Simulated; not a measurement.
# K2Cl6, r2SCAN: a self-consistent calculation at fixed positions

Program: an electronic-structure code (development build), plane waves with its own PAW datasets. The cell is a known structure type with other elements put in, then strained and with its atoms displaced. It was generated, and needn't be a real material.

## Input

Lengths are in Å, energies in eV and positions fractional. Keys for the starting density, mixing and convergence are left out.

```yaml
crystal:
  lattice:
    - [3.901413, 6.662754, -0.055395]
    - [-3.896561, 6.659953, -0.105101]
    - [0.028208, -0.052587, 4.376789]
  atoms:
    - { symbol: K, position: [0.359391, 0.335423, 0.272217] }
    - { symbol: K, position: [0.671142, 0.66275, 0.662566] }
    - { symbol: Cl, position: [0.371024, 0.886235, 0.255738] }
    - { symbol: Cl, position: [0.071465, 0.299955, 0.713663] }
    - { symbol: Cl, position: [0.680885, 0.404788, 0.303391] }
    - { symbol: Cl, position: [0.588482, 0.117763, 0.794181] }
    - { symbol: Cl, position: [0.885631, 0.726435, 0.224632] }
    - { symbol: Cl, position: [0.320452, 0.602546, 0.756647] }
kpoints:
  mp_grid: { grid: [3, 3, 4], shift: [0.0, 0.5, 0.0] }
magnetization:
  spin_polarized: false
scf:
  occupations: { method: fermi_dirac }
  lower_state_search: "off"
hamiltonian:
  pseudopotentials: { kind: paw }
  xc: r2scan
basis:
  ecutwfc: 500
```

## Result

- Free energy: -9589.8405 eV per cell, -1198.7301 eV per atom (its zero depends on the PAW datasets)
- Energy extrapolated to zero smearing: -9589.5642 eV per cell
- Valence electrons: 60
- k-points at the start of the run: 19
- Spin: not polarised

Electrons near each atom are the smooth valence density's integral over a sphere (radii in Å: K 1.40, Cl 1.28). The spheres may overlap, only waves up to 11 Å⁻¹ are summed, and the values aren't ionic charges.

| Atom | Electrons |
|---|---|
| K 1 | 7.94 |
| K 2 | 8.01 |
| Cl 3 | 5.97 |
| Cl 4 | 5.97 |
| Cl 5 | 6.05 |
| Cl 6 | 6.02 |
| Cl 7 | 6.00 |
| Cl 8 | 5.99 |

Long-wave Fourier components of the smooth valence density, as its integral over the cell times exp(-iG·r), in electrons:

| h k l | d, Å | Re | Im |
|---|---|---|---|
| 1 0 0 | 6.732 | -13.0 | 1.06 |
| 0 1 0 | 6.726 | -11.5 | 0.31 |
| 1 1 0 | 6.660 | -6.63 | -0.38 |
| 0 0 1 | 4.376 | -4.94 | -0.87 |
| 1 -1 0 | 3.899 | 4.59 | -1.93 |
| 2 1 0 | 3.860 | -0.74 | -5.02 |
| 1 2 0 | 3.857 | 3.40 | 0.06 |
| 0 1 -1 | 3.707 | 4.30 | 0.25 |
| 1 1 -1 | 3.698 | -2.56 | 6.05 |
| 1 0 -1 | 3.671 | 3.17 | -3.12 |
| 1 0 1 | 3.667 | -0.68 | -0.71 |
| 0 1 1 | 3.630 | 3.76 | -0.91 |
| 1 1 1 | 3.617 | 3.75 | 4.29 |
| 2 0 0 | 3.366 | -4.54 | 2.04 |

This state isn't known to be the ground state.
